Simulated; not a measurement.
# Fe2C2O6, r2SCAN +U: a self-consistent calculation at fixed positions

Program: an electronic-structure code (development build), plane waves with its own PAW datasets. The cell matches entry 9014186 of the Crystallography Open Database, at 1.001 times its volume per atom.

## Input

Lengths are in Å, energies in eV and positions fractional. Keys for the starting density, mixing and convergence are left out.

```yaml
crystal:
  lattice:
    - [2.24291232, 1.29494805, 4.3974784]
    - [-2.24291232, 1.29494805, 4.3974784]
    - [0.0, -2.58989611, 4.3974784]
  atoms:
    - { symbol: Fe, position: [0.0, 0.0, 0.0], spin: 4.0 }
    - { symbol: Fe, position: [0.5, 0.5, 0.5], spin: -4.0 }
    - { symbol: C, position: [0.25, 0.25, 0.25], spin: 0.0 }
    - { symbol: C, position: [0.75, 0.75, 0.75], spin: 0.0 }
    - { symbol: O, position: [0.5311, 0.9689, 0.25], spin: 0.0 }
    - { symbol: O, position: [0.25, 0.5311, 0.9689], spin: 0.0 }
    - { symbol: O, position: [0.9689, 0.25, 0.5311], spin: 0.0 }
    - { symbol: O, position: [0.4689, 0.0311, 0.75], spin: 0.0 }
    - { symbol: O, position: [0.75, 0.4689, 0.0311], spin: 0.0 }
    - { symbol: O, position: [0.0311, 0.75, 0.4689], spin: 0.0 }
kpoints:
  mp_grid: { grid: [5, 5, 5], shift: [0.5, 0.5, 0.5] }
magnetization:
  spin_polarized: true
scf:
  occupations: { method: fermi_dirac }
hamiltonian:
  pseudopotentials: { kind: paw }
  xc: r2scan
  hubbard:
    projectors: all-electron-ortho-atomic
    sites: [{ species: Fe, l: d, u_eff: 4.81 }]
basis:
  ecutwfc: 500
```

## Result

- Free energy: -12881.1913 eV per cell, -1288.1191 eV per atom (its zero depends on the PAW datasets)
- Energy extrapolated to zero smearing: -12881.1913 eV per cell
- Valence electrons: 76
- k-points at the start of the run: 63 (the crystal's symmetry wasn't imposed)
- Spin: collinear
- Total spin moment of the cell: about 0.0 μB

Electrons near each atom are the smooth valence density's integral over a sphere (radii in Å: Fe 1.40, C 1.06, O 0.95). The spheres may overlap, only waves up to 11 Å⁻¹ are summed, and the values aren't ionic charges. The spin moments are the program's own, from other spheres that don't overlap.

| Atom | Electrons | Spin moment, μB |
|---|---|---|
| Fe 1 | 16.36 | 3.36 |
| Fe 2 | 16.36 | -3.36 |
| C 3 | 6.30 | 0.00 |
| C 4 | 6.30 | 0.00 |
| O 5 | 6.16 | 0.00 |
| O 6 | 6.16 | 0.00 |
| O 7 | 6.16 | 0.00 |
| O 8 | 6.16 | 0.00 |
| O 9 | 6.16 | 0.00 |
| O 10 | 6.16 | 0.00 |

Long-wave Fourier components of the smooth valence density, as its integral over the cell times exp(-iG·r), in electrons:

| h k l | d, Å | Re | Im |
|---|---|---|---|
| 0 0 1 | 3.727 | 0.04 | 0.00 |
| 1 0 0 | 3.727 | -0.04 | 0.00 |
| 1 1 0 | 3.347 | 13.7 | 0.00 |
| 1 0 1 | 3.347 | 13.6 | 0.00 |
| 0 1 1 | 3.347 | 13.7 | 0.00 |
| 1 1 2 | 2.514 | 28.5 | 0.00 |
| 2 1 1 | 2.514 | 28.5 | 0.00 |
| 1 2 1 | 2.514 | 28.5 | 0.00 |
| 0 1 -1 | 2.243 | 12.0 | 0.00 |
| 1 0 -1 | 2.243 | 12.1 | 0.00 |
| 1 -1 0 | 2.243 | 12.0 | 0.00 |
| 2 2 2 | 2.199 | -4.86 | 0.00 |
| 2 2 1 | 2.183 | -0.20 | 0.00 |
| 1 2 2 | 2.183 | 0.20 | 0.00 |

This state isn't known to be the ground state.
